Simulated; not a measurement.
# Si4Ta4Rh4, PBE: a self-consistent calculation at fixed positions

Program: an electronic-structure code (development build), plane waves with its own PAW datasets. The cell is strained, with displaced atoms. It was generated, and needn't be a real material.

## Input

Lengths are in Å, energies in eV and positions fractional. Keys for the starting density, mixing and convergence are left out.

```yaml
crystal:
  lattice:
    - [6.277267, -0.10099, -0.043532]
    - [-0.059442, 3.597391, -0.084631]
    - [-0.049905, -0.164835, 7.247688]
  atoms:
    - { symbol: Si, position: [0.784932, 0.24561, 0.667401] }
    - { symbol: Si, position: [0.743814, 0.731603, 0.142533] }
    - { symbol: Si, position: [0.274199, 0.302863, 0.874071] }
    - { symbol: Si, position: [0.196193, 0.738447, 0.37815] }
    - { symbol: Ta, position: [0.959731, 0.283151, 0.139538] }
    - { symbol: Ta, position: [0.479966, 0.729357, 0.653593] }
    - { symbol: Ta, position: [0.525329, 0.321586, 0.316602] }
    - { symbol: Ta, position: [0.010725, 0.712415, 0.840745] }
    - { symbol: Rh, position: [0.15386, 0.270469, 0.516454] }
    - { symbol: Rh, position: [0.362897, 0.76738, 0.051895] }
    - { symbol: Rh, position: [0.633353, 0.277473, 0.94204] }
    - { symbol: Rh, position: [0.83144, 0.773058, 0.408193] }
kpoints:
  mp_grid: { grid: [3, 5, 3], shift: [0.5, 0.5, 0.5] }
magnetization:
  spin_polarized: false
scf:
  occupations: { method: fermi_dirac }
  lower_state_search: "off"
hamiltonian:
  pseudopotentials: { kind: paw }
  xc: pbe
basis:
  ecutwfc: 420
```

## Result

- Free energy: -67884.1953 eV per cell, -5657.0163 eV per atom (its zero depends on the PAW datasets)
- Energy extrapolated to zero smearing: -67884.1087 eV per cell
- Valence electrons: 136
- k-points at the start of the run: 23
- Spin: not polarised

Electrons near each atom are the smooth valence density's integral over a sphere (radii in Å: Si 1.40, Ta 1.40, Rh 1.40). The spheres may overlap, only waves up to 11 Å⁻¹ are summed, and the values aren't ionic charges.

| Atom | Electrons |
|---|---|
| Si 1 | 4.15 |
| Si 2 | 5.71 |
| Si 3 | 4.73 |
| Si 4 | 4.99 |
| Ta 5 | 11.85 |
| Ta 6 | 11.34 |
| Ta 7 | 11.47 |
| Ta 8 | 11.61 |
| Rh 9 | 17.06 |
| Rh 10 | 16.94 |
| Rh 11 | 17.15 |
| Rh 12 | 17.11 |

Long-wave Fourier components of the smooth valence density, as the integral over the cell of the density times exp(-iG·r), in electrons:

| h k l | d, Å | Re | Im |
|---|---|---|---|
| 0 0 1 | 7.241 | 3.47 | -6.24 |
| 1 0 0 | 6.274 | -3.01 | 3.01 |
| 1 0 -1 | 4.777 | -17.1 | 4.39 |
| 1 0 1 | 4.707 | -5.94 | 0.62 |
| 0 0 2 | 3.621 | 21.9 | 7.64 |
| 0 1 0 | 3.593 | -9.60 | 0.90 |
| 0 1 -1 | 3.280 | 2.89 | -0.04 |
| 1 -1 0 | 3.163 | -0.47 | 1.03 |
| 0 1 1 | 3.160 | -4.80 | -0.86 |
| 1 0 -2 | 3.156 | 15.9 | -11.5 |
| 2 0 0 | 3.137 | 8.91 | 1.05 |
| 1 0 2 | 3.116 | -16.1 | -2.97 |
| 1 1 0 | 3.074 | 3.09 | -1.00 |
| 1 -1 1 | 2.935 | -31.3 | -12.1 |

This state isn't known to be the ground state.
